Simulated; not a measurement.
# PbPd3, a composed functional: a self-consistent calculation at fixed positions

Program: an electronic-structure code (development build), plane waves with its own PAW datasets. The cell is a known structure type with other elements put in, then strained and with its atoms displaced. It was generated, and needn't be a real material.

## Input

Lengths are in Å, energies in eV and positions fractional. Keys for the starting density, mixing and convergence are left out.

```yaml
crystal:
  lattice:
    - [4.11954, 0.099626, 0.107383]
    - [0.099626, 4.189349, -0.013595]
    - [0.107383, -0.013595, 3.940471]
  atoms:
    - { symbol: Pb, position: [0.009129, 0.987197, 0.993594] }
    - { symbol: Pd, position: [0.001884, 0.519439, 0.517884] }
    - { symbol: Pd, position: [0.491138, 0.007738, 0.491043] }
    - { symbol: Pd, position: [0.511649, 0.512789, 0.992444] }
kpoints:
  mp_grid: { grid: [3, 3, 3], shift: [0, 0, 0] }
magnetization:
  spin_polarized: false
scf:
  occupations: { method: fermi_dirac }
hamiltonian:
  pseudopotentials: { kind: paw }
  xc:
    exchange: hjs_pbesol
    correlation: pbesol
    exx: { coeff: 0.242, omega: 0.2 }
basis:
  ecutwfc: 420
```

## Result

The hybrid ran on the mesh above. Its free energy and density were then corrected to a 5×4×5 mesh, by adding the change that a PBEsol run showed between the two meshes.

- Free energy: -32577.0622 eV per cell, -8144.2655 eV per atom (its zero depends on the PAW datasets)
- Valence electrons: 68
- k-points at the start of the run: 14
- Spin: not polarised

Electrons near each atom are the smooth valence density's integral over a sphere (radii in Å: Pb 1.40, Pd 1.40). The spheres may overlap, only waves up to 11 Å⁻¹ are summed, and the values aren't ionic charges.

| Atom | Electrons |
|---|---|
| Pb 1 | 12.12 |
| Pd 2 | 17.37 |
| Pd 3 | 17.36 |
| Pd 4 | 17.36 |

Long-wave Fourier components of the smooth valence density, as the integral over the cell of the density times exp(-iG·r), in electrons:

| h k l | d, Å | Re | Im |
|---|---|---|---|
| 0 1 0 | 4.186 | -4.44 | 3.00 |
| 1 0 0 | 4.112 | -4.49 | -0.48 |
| 0 0 1 | 3.936 | -4.42 | 1.82 |
| 1 1 0 | 3.006 | -4.24 | -0.14 |
| 1 0 1 | 2.922 | -4.15 | 2.88 |
| 0 1 -1 | 2.880 | -4.00 | 2.80 |
| 1 -1 0 | 2.865 | -4.08 | -3.31 |
| 0 1 1 | 2.855 | -4.49 | -1.49 |
| 1 0 -1 | 2.770 | -3.98 | -0.46 |
| 1 1 1 | 2.428 | 34.1 | -2.39 |
| 1 -1 1 | 2.365 | 33.2 | 1.44 |
| 1 1 -1 | 2.352 | 33.0 | -2.59 |
| 1 -1 -1 | 2.270 | 31.4 | 1.11 |
| 0 2 0 | 2.093 | 28.0 | -3.23 |

This state isn't known to be the ground state.
